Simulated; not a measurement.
# BSb, PBE0: a self-consistent calculation at fixed positions

Program: an electronic-structure code (development build), plane waves with its own PAW datasets. The cell is a known structure type with other elements put in, at an estimated volume. It was generated, and needn't be a real material.

## Input

Lengths are in Å, energies in eV and positions fractional. Keys for the starting density, mixing and convergence are left out.

```yaml
crystal:
  lattice:
    - [0.0, 2.675915, 2.675915]
    - [2.675915, 0.0, 2.675915]
    - [2.675915, 2.675915, 0.0]
  atoms:
    - { symbol: B, position: [0.0, 0.0, 0.0] }
    - { symbol: Sb, position: [0.5, 0.5, 0.5] }
kpoints:
  mp_grid: { grid: [4, 4, 4], shift: [0, 0, 0] }
magnetization:
  spin_polarized: false
scf:
  occupations: { method: fermi_dirac }
hamiltonian:
  pseudopotentials: { kind: paw }
  xc: pbe0
basis:
  ecutwfc: 420
```

## Result

The hybrid ran on the mesh above. Its free energy and density were then corrected to a 6×6×6 mesh, by adding the change that a PBE run showed between the two meshes.

- Free energy: -6641.3243 eV per cell, -3320.6621 eV per atom (its zero depends on the PAW datasets)
- Valence electrons: 18
- k-points at the start of the run: 8
- Spin: not polarised

Electrons near each atom are the smooth valence density's integral over a sphere (radii in Å: B 1.15, Sb 1.40). The spheres may overlap, only waves up to 11 Å⁻¹ are summed, and the values aren't ionic charges.

| Atom | Electrons |
|---|---|
| B 1 | 2.30 |
| Sb 2 | 12.91 |

Long-wave Fourier components of the smooth valence density, as the integral over the cell of the density times exp(-iG·r), in electrons:

| h k l | d, Å | Re | Im |
|---|---|---|---|
| 0 0 1 | 3.090 | -7.67 | 0.00 |
| 0 1 0 | 3.090 | -7.67 | 0.00 |
| 1 0 0 | 3.090 | -7.67 | 0.00 |
| 1 1 1 | 3.090 | -7.67 | 0.00 |
| 0 1 1 | 2.676 | 8.96 | 0.00 |
| 1 0 1 | 2.676 | 8.96 | 0.00 |
| 1 1 0 | 2.676 | 8.96 | 0.00 |
| 0 1 -1 | 1.892 | 5.74 | 0.00 |
| 1 0 -1 | 1.892 | 5.74 | 0.00 |
| 1 1 2 | 1.892 | 5.74 | 0.00 |
| 1 2 1 | 1.892 | 5.74 | 0.00 |
| 1 -1 0 | 1.892 | 5.74 | 0.00 |
| 2 1 1 | 1.892 | 5.74 | 0.00 |
| 1 1 -1 | 1.614 | -4.37 | 0.00 |

This state isn't known to be the ground state.
